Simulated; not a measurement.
# Si2Al2La3, RPBE: a self-consistent calculation at fixed positions

Program: an electronic-structure code (development build), plane waves with its own PAW datasets. The cell is a known structure type with other elements put in, then strained and with its atoms displaced. It was generated, and needn't be a real material.

## Input

Lengths are in Å, energies in eV and positions fractional. Keys for the starting density, mixing and convergence are left out.

```yaml
crystal:
  lattice:
    - [-0.00727, 0.038565, 4.812362]
    - [4.019188, 0.006615, -0.006132]
    - [2.028663, 9.399741, -2.333351]
  atoms:
    - { symbol: Si, position: [0.363862, 0.644445, 0.724566] }
    - { symbol: Si, position: [0.636031, 0.362035, 0.2786] }
    - { symbol: Al, position: [0.429881, 0.058923, 0.862571] }
    - { symbol: Al, position: [0.558397, 0.945308, 0.127883] }
    - { symbol: La, position: [0.01838, 0.500151, 0.001352] }
    - { symbol: La, position: [0.205491, 0.832045, 0.370229] }
    - { symbol: La, position: [0.817597, 0.192625, 0.630715] }
kpoints:
  mp_grid: { grid: [4, 5, 2], shift: [0.5, 0.5, 0.0] }
magnetization:
  spin_polarized: false
scf:
  occupations: { method: cold, width: 0.1618 }
  lower_state_search: "off"
hamiltonian:
  pseudopotentials: { kind: paw }
  xc: rpbe
basis:
  ecutwfc: 420
```

## Result

- Free energy: -21142.0719 eV per cell, -3020.2960 eV per atom (its zero depends on the PAW datasets)
- Energy extrapolated to zero smearing: -21142.0724 eV per cell
- Valence electrons: 47
- k-points at the start of the run: 20
- Spin: not polarised

Electrons near each atom are the smooth valence density's integral over a sphere (radii in Å: Si 1.40, Al 1.40, La 1.40). The spheres may overlap, only waves up to 11 Å⁻¹ are summed, and the values aren't ionic charges.

| Atom | Electrons |
|---|---|
| Si 1 | 3.37 |
| Si 2 | 3.32 |
| Al 3 | 2.34 |
| Al 4 | 2.27 |
| La 5 | 8.18 |
| La 6 | 8.20 |
| La 7 | 8.20 |

Long-wave Fourier components of the smooth valence density, as its integral over the cell times exp(-iG·r), in electrons:

| h k l | d, Å | Re | Im |
|---|---|---|---|
| 0 0 1 | 9.415 | -1.26 | 0.07 |
| 0 0 2 | 4.707 | 1.00 | -0.04 |
| 1 0 0 | 4.680 | 5.53 | -1.28 |
| 1 0 -1 | 4.644 | 7.15 | -1.25 |
| 0 1 1 | 3.933 | -1.92 | -0.18 |
| 0 1 0 | 3.928 | -1.07 | -0.35 |
| 1 0 1 | 3.849 | -2.21 | -0.01 |
| 1 0 -2 | 3.789 | -2.49 | 0.25 |
| 0 1 2 | 3.390 | -10.6 | 0.75 |
| 0 1 -1 | 3.380 | -10.5 | 0.59 |
| 0 0 3 | 3.138 | 11.3 | -0.29 |
| 1 -1 -1 | 3.089 | 5.49 | 0.55 |
| 1 1 0 | 3.080 | 5.35 | -0.83 |
| 1 0 2 | 2.989 | 12.3 | -1.06 |

This state isn't known to be the ground state.
